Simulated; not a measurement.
# YbCuGa3, PBE0: a self-consistent calculation at fixed positions

Program: an electronic-structure code (development build), plane waves with its own PAW datasets. The cell is a known structure type with other elements put in, then strained and with its atoms displaced. It was generated, and needn't be a real material.

## Input

Lengths are in Å, energies in eV and positions fractional. Keys for the starting density, mixing and convergence are left out.

```yaml
crystal:
  lattice:
    - [-0.006516, 4.106816, 0.009684]
    - [4.090205, -0.006516, 0.024615]
    - [2.011611, 2.038256, -5.04912]
  atoms:
    - { symbol: Yb, position: [0.084061, 0.169582, 0.7099] }
    - { symbol: Cu, position: [0.564532, 0.501926, 0.925683] }
    - { symbol: Ga, position: [0.883209, 0.390449, 0.187098] }
    - { symbol: Ga, position: [0.360562, 0.927973, 0.275673] }
    - { symbol: Ga, position: [0.763994, 0.782957, 0.47956] }
kpoints:
  mp_grid: { grid: [3, 3, 2], shift: [0, 0, 0] }
magnetization:
  spin_polarized: false
scf:
  occupations: { method: gaussian, width: 0.2295 }
hamiltonian:
  pseudopotentials: { kind: paw }
  xc: pbe0
basis:
  ecutwfc: 420
```

## Result

The hybrid ran on the mesh above. Its free energy and density were then corrected to a 5×5×4 mesh, by adding the change that a PBE run showed between the two meshes.

- Free energy: -31766.8662 eV per cell, -6353.3732 eV per atom (its zero depends on the PAW datasets)
- Valence electrons: 82
- k-points at the start of the run: 10
- Spin: not polarised

Electrons near each atom are the smooth valence density's integral over a sphere (radii in Å: Yb 1.40, Cu 1.40, Ga 1.40). The spheres may overlap, only waves up to 11 Å⁻¹ are summed, and the values aren't ionic charges.

| Atom | Electrons |
|---|---|
| Yb 1 | 22.18 |
| Cu 2 | 18.89 |
| Ga 3 | 12.31 |
| Ga 4 | 12.37 |
| Ga 5 | 12.57 |

Long-wave Fourier components of the smooth valence density, as its integral over the cell times exp(-iG·r), in electrons:

| h k l | d, Å | Re | Im |
|---|---|---|---|
| 0 0 1 | 5.066 | 1.58 | 4.84 |
| 1 0 0 | 3.812 | 3.36 | 6.14 |
| 0 1 0 | 3.808 | -3.66 | -8.08 |
| 1 0 1 | 3.800 | -7.97 | 10.1 |
| 0 1 1 | 3.777 | -7.76 | -9.45 |
| 1 -1 0 | 2.903 | 18.9 | -0.28 |
| 1 1 1 | 2.893 | 22.0 | 4.22 |
| 0 1 -1 | 2.620 | -32.0 | -6.63 |
| 1 0 -1 | 2.615 | -16.8 | -4.85 |
| 1 0 2 | 2.603 | -21.5 | -2.17 |
| 0 1 2 | 2.589 | -28.8 | 12.7 |
| 0 0 2 | 2.533 | -10.6 | 2.52 |
| 1 1 0 | 2.525 | 0.85 | -33.9 |
| 1 -1 1 | 2.524 | -10.7 | 24.6 |

This state isn't known to be the ground state.
